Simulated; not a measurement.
# Nd2F2Zn2P2, PBE: a self-consistent calculation at fixed positions

Program: an electronic-structure code (development build), plane waves with its own PAW datasets. The cell is a known structure type with other elements put in, then strained and with its atoms displaced. It was generated, and needn't be a real material.

## Input

Lengths are in Å, energies in eV and positions fractional. Keys for the starting density, mixing and convergence are left out.

```yaml
crystal:
  lattice:
    - [3.961672, -0.040645, 0.042383]
    - [-0.040645, 3.891175, -0.032355]
    - [0.094735, -0.07232, 9.157194]
  atoms:
    - { symbol: Nd, position: [0.228958, 0.262208, 0.340348] }
    - { symbol: Nd, position: [0.737866, 0.716081, 0.656131] }
    - { symbol: F, position: [0.228675, 0.734918, 0.497208] }
    - { symbol: F, position: [0.758883, 0.272763, 0.509275] }
    - { symbol: Zn, position: [0.252438, 0.726135, 0.994017] }
    - { symbol: Zn, position: [0.749092, 0.273658, 0.99428] }
    - { symbol: P, position: [0.771086, 0.790782, 0.155141] }
    - { symbol: P, position: [0.254288, 0.234209, 0.843336] }
kpoints:
  mp_grid: { grid: [5, 5, 2], shift: [0.5, 0.0, 0.0] }
magnetization:
  spin_polarized: false
scf:
  occupations: { method: fermi_dirac }
  lower_state_search: "off"
hamiltonian:
  pseudopotentials: { kind: paw }
  xc: pbe
basis:
  ecutwfc: 420
```

## Result

- Free energy: -24432.4013 eV per cell, -3054.0502 eV per atom (its zero depends on the PAW datasets)
- Energy extrapolated to zero smearing: -24431.7560 eV per cell
- Valence electrons: 76
- k-points at the start of the run: 26
- Spin: not polarised

Electrons near each atom are the smooth valence density's integral over a sphere (radii in Å: Nd 1.40, F 0.96, Zn 1.40, P 1.39). The spheres may overlap, only waves up to 11 Å⁻¹ are summed, and the values aren't ionic charges.

| Atom | Electrons |
|---|---|
| Nd 1 | 11.58 |
| Nd 2 | 11.63 |
| F 3 | 6.75 |
| F 4 | 6.77 |
| Zn 5 | 11.56 |
| Zn 6 | 11.55 |
| P 7 | 4.62 |
| P 8 | 4.67 |

Long-wave Fourier components of the smooth valence density, as its integral over the cell times exp(-iG·r), in electrons:

| h k l | d, Å | Re | Im |
|---|---|---|---|
| 0 0 1 | 9.155 | 0.51 | 0.99 |
| 0 0 2 | 4.577 | 22.1 | 0.77 |
| 1 0 0 | 3.960 | 1.74 | 0.08 |
| 0 1 0 | 3.890 | -5.76 | -0.20 |
| 1 0 1 | 3.663 | -11.1 | -2.00 |
| 1 0 -1 | 3.608 | 8.22 | 1.58 |
| 0 1 -1 | 3.601 | 9.16 | 1.25 |
| 0 1 1 | 3.560 | -8.21 | -1.50 |
| 0 0 3 | 3.052 | 15.7 | 2.93 |
| 1 0 2 | 3.026 | 17.1 | 1.27 |
| 0 1 -2 | 2.988 | -17.6 | -0.03 |
| 1 0 -2 | 2.965 | -15.4 | -0.67 |
| 0 1 2 | 2.941 | 10.7 | 0.87 |
| 1 -1 0 | 2.804 | -11.5 | -0.14 |

This state isn't known to be the ground state.
